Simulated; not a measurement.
# Tl2Se4Ga2, r2SCAN: a self-consistent calculation at fixed positions

Program: an electronic-structure code (development build), plane waves with its own PAW datasets. The cell is a crystal's, with a point defect. It was generated, and needn't be a real material.

## Input

Lengths are in Å, energies in eV and positions fractional. Keys for the starting density, mixing and convergence are left out.

```yaml
crystal:
  lattice:
    - [-0.001102, -0.016055, 6.486636]
    - [4.079755, -4.066153, 3.252701]
    - [4.088506, 4.073802, -3.254084]
  atoms:
    - { symbol: Tl, position: [0.220301, 0.016913, 0.952909] }
    - { symbol: Se, position: [0.727807, 0.02241, 0.001835] }
    - { symbol: Ga, position: [0.733027, 0.530821, 0.466492] }
    - { symbol: Ga, position: [0.217691, 0.510889, 0.476774] }
    - { symbol: Tl, position: [0.653013, 0.497587, 0.791939] }
    - { symbol: Se, position: [0.19965, 0.146194, 0.472718] }
    - { symbol: Se, position: [0.348691, 0.511066, 0.19411] }
    - { symbol: Se, position: [0.866764, 0.800645, 0.481313] }
kpoints:
  mp_grid: { grid: [4, 3, 3], shift: [0.5, 0.5, 0.0] }
magnetization:
  spin_polarized: false
scf:
  occupations: { method: fermi_dirac, width: 0.0171 }
  lower_state_search: "off"
hamiltonian:
  pseudopotentials: { kind: paw }
  xc: r2scan
basis:
  ecutwfc: 500
```

## Result

- Free energy: -52410.1137 eV per cell, -6551.2642 eV per atom (its zero depends on the PAW datasets)
- Energy extrapolated to zero smearing: -52410.1111 eV per cell
- Valence electrons: 116
- k-points at the start of the run: 18
- Spin: not polarised

Electrons near each atom are the smooth valence density's integral over a sphere (radii in Å: Tl 1.40, Se 1.40, Ga 1.40). The spheres may overlap, only waves up to 11 Å⁻¹ are summed, and the values aren't ionic charges.

| Atom | Electrons |
|---|---|
| Tl 1 | 11.15 |
| Se 2 | 14.69 |
| Ga 3 | 12.20 |
| Ga 4 | 12.46 |
| Tl 5 | 11.33 |
| Se 6 | 14.87 |
| Se 7 | 15.05 |
| Se 8 | 15.25 |

Long-wave Fourier components of the smooth valence density, as the integral over the cell of the density times exp(-iG·r), in electrons:

| h k l | d, Å | Re | Im |
|---|---|---|---|
| 0 0 1 | 5.766 | -18.6 | -8.29 |
| 0 1 0 | 5.755 | -9.64 | 2.85 |
| 1 1 -1 | 5.081 | 2.55 | 4.83 |
| 1 0 -1 | 5.080 | -3.04 | 4.57 |
| 1 1 0 | 5.079 | -1.61 | 6.89 |
| 1 0 0 | 5.057 | 0.76 | -1.91 |
| 0 1 1 | 4.084 | 24.6 | 0.43 |
| 0 1 -1 | 4.062 | 21.7 | -14.6 |
| 2 1 -1 | 3.243 | 2.70 | -11.9 |
| 1 0 -2 | 3.186 | 24.0 | -1.19 |
| 1 2 0 | 3.181 | -30.0 | -1.73 |
| 1 1 -2 | 3.180 | -37.0 | 11.2 |
| 1 1 1 | 3.179 | 33.2 | 4.72 |
| 1 2 -1 | 3.176 | 27.6 | 0.48 |

This state isn't known to be the ground state.
